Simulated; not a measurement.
# Ge4Co2Tb2, a composed functional: a self-consistent calculation at fixed positions

Program: an electronic-structure code (development build), plane waves with its own PAW datasets. The cell is a known structure type with other elements put in, at an estimated volume. It was generated, and needn't be a real material.

## Input

Lengths are in Å, energies in eV and positions fractional. Keys for the starting density, mixing and convergence are left out.

```yaml
crystal:
  lattice:
    - [4.139486, 0.0, 0.0]
    - [2.069743, -8.242281, 0.0]
    - [0.0, 0.0, -4.062084]
  atoms:
    - { symbol: Ge, position: [0.4508, 0.0984, 0.75], spin: 0.0 }
    - { symbol: Ge, position: [0.5492, 0.9016, 0.25], spin: 0.0 }
    - { symbol: Ge, position: [0.7482, 0.5036, 0.75], spin: 0.0 }
    - { symbol: Ge, position: [0.2518, 0.4964, 0.25], spin: 0.0 }
    - { symbol: Co, position: [0.3167, 0.3666, 0.75], spin: 3.0 }
    - { symbol: Co, position: [0.6833, 0.6334, 0.25], spin: 3.0 }
    - { symbol: Tb, position: [0.105, 0.79, 0.75], spin: 6.0 }
    - { symbol: Tb, position: [0.895, 0.21, 0.25], spin: 6.0 }
kpoints:
  mp_grid: { grid: [5, 3, 5], shift: [0.0, 0.5, 0.5] }
magnetization:
  spin_polarized: true
scf:
  occupations: { method: gaussian, width: 0.0196 }
hamiltonian:
  pseudopotentials: { kind: paw }
  xc:
    exchange: { pbe: { weight: 1.0, kappa: 0.98, mu: 0.2126 } }
    correlation: lyp
basis:
  ecutwfc: 420
```

## Result

- Free energy: -47290.3823 eV per cell, -5911.2978 eV per atom (its zero depends on the PAW datasets)
- Energy extrapolated to zero smearing: -47290.3815 eV per cell
- Valence electrons: 128
- k-points at the start of the run: 24
- Spin: collinear
- Total spin moment of the cell: about 11.7 μB

Electrons near each atom are the smooth valence density's integral over a sphere (radii in Å: Ge 1.40, Co 1.39, Tb 1.40). The spheres may overlap, only waves up to 11 Å⁻¹ are summed, and the values aren't ionic charges. The spin moments are the program's own, from other spheres that don't overlap.

| Atom | Electrons | Spin moment, μB |
|---|---|---|
| Ge 1 | 13.23 | -0.01 |
| Ge 2 | 13.23 | -0.01 |
| Ge 3 | 13.34 | -0.01 |
| Ge 4 | 13.34 | -0.01 |
| Co 5 | 17.24 | 0.02 |
| Co 6 | 17.24 | 0.02 |
| Tb 7 | 16.86 | 5.81 |
| Tb 8 | 16.86 | 5.81 |

Long-wave Fourier components of the smooth valence density, as its integral over the cell times exp(-iG·r), in electrons:

| h k l | d, Å | Re | Im |
|---|---|---|---|
| 0 1 0 | 8.242 | -18.0 | 0.00 |
| 0 2 0 | 4.121 | 2.04 | 0.00 |
| 1 0 0 | 4.015 | -11.2 | 0.00 |
| 1 1 0 | 4.015 | -11.2 | 0.00 |
| 0 1 1 | 3.644 | 7.08 | 0.00 |
| 0 1 -1 | 3.644 | -7.08 | 0.00 |
| 1 2 0 | 3.306 | 3.96 | 0.00 |
| 1 -1 0 | 3.306 | 3.96 | 0.00 |
| 0 2 1 | 2.893 | -16.7 | 0.00 |
| 0 2 -1 | 2.893 | 16.7 | 0.00 |
| 1 0 1 | 2.856 | 23.0 | 0.00 |
| 1 0 -1 | 2.856 | -23.0 | 0.00 |
| 1 1 1 | 2.856 | -23.0 | 0.00 |
| 1 1 -1 | 2.856 | 23.0 | 0.00 |

This state isn't known to be the ground state. An open f shell has many self-consistent states, and a run often ends in a higher one.
